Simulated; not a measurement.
# Bi4Pd4, r2SCAN: a self-consistent calculation at fixed positions

Program: an electronic-structure code (development build), plane waves with its own PAW datasets. The cell matches entry 9004224 of the Crystallography Open Database, at 1.040 times its volume per atom.

## Input

Lengths are in Å, energies in eV and positions fractional. Keys for the starting density, mixing and convergence are left out.

```yaml
crystal:
  lattice:
    - [2.14266367, 3.71120492, 0.0]
    - [-2.14266367, 3.71120492, 5.76442378]
    - [4.28532735, 0.0, 5.76442378]
  atoms:
    - { symbol: Bi, position: [0.375, 0.29167, 0.95833] }
    - { symbol: Bi, position: [0.875, 0.79167, 0.45833] }
    - { symbol: Bi, position: [0.124995, 0.208335, 0.541665] }
    - { symbol: Bi, position: [0.624995, 0.708335, 0.041665] }
    - { symbol: Pd, position: [0.0, 0.0, 0.0] }
    - { symbol: Pd, position: [0.5, 0.5, 0.5] }
    - { symbol: Pd, position: [0.25, 0.75, 0.75] }
    - { symbol: Pd, position: [0.75, 0.25, 0.25] }
kpoints:
  mp_grid: { grid: [5, 3, 3], shift: [0.5, 0.5, 0.5] }
magnetization:
  spin_polarized: true
scf:
  occupations: { method: fermi_dirac }
hamiltonian:
  pseudopotentials: { kind: paw }
  xc: r2scan
basis:
  ecutwfc: 500
```

## Result

- Free energy: -77589.7512 eV per cell, -9698.7189 eV per atom (its zero depends on the PAW datasets)
- Energy extrapolated to zero smearing: -77589.7028 eV per cell
- Valence electrons: 132
- k-points at the start of the run: 16
- Spin: collinear, with every site's spin moment under 0.01 μB

Electrons near each atom are the smooth valence density's integral over a sphere (radii in Å: Bi 1.40, Pd 1.40). The spheres may overlap, only waves up to 11 Å⁻¹ are summed, and the values aren't ionic charges.

| Atom | Electrons |
|---|---|
| Bi 1 | 12.84 |
| Bi 2 | 12.84 |
| Bi 3 | 12.84 |
| Bi 4 | 12.84 |
| Pd 5 | 17.35 |
| Pd 6 | 17.35 |
| Pd 7 | 17.35 |
| Pd 8 | 17.35 |

Long-wave Fourier components of the smooth valence density, as its integral over the cell times exp(-iG·r), in electrons:

| h k l | d, Å | Re | Im |
|---|---|---|---|
| 1 1 0 | 3.711 | 34.7 | 0.00 |
| 1 0 1 | 3.711 | 34.7 | 0.00 |
| 0 1 -1 | 3.711 | 34.7 | 0.00 |
| 1 0 -1 | 3.120 | -28.4 | 0.00 |
| 1 2 1 | 3.120 | 28.4 | 0.00 |
| 1 -1 0 | 3.120 | 28.4 | 0.00 |
| 1 1 2 | 3.120 | -28.4 | 0.00 |
| 0 2 0 | 3.120 | -28.4 | 0.00 |
| 0 0 2 | 3.120 | 28.4 | 0.00 |
| 0 2 2 | 2.882 | 15.1 | 0.00 |
| 1 3 2 | 2.276 | 46.3 | 0.00 |
| 1 -2 -1 | 2.276 | 46.3 | 0.00 |
| 1 -1 -2 | 2.276 | 46.3 | 0.00 |
| 1 2 3 | 2.276 | 46.3 | 0.00 |

This state isn't known to be the ground state.
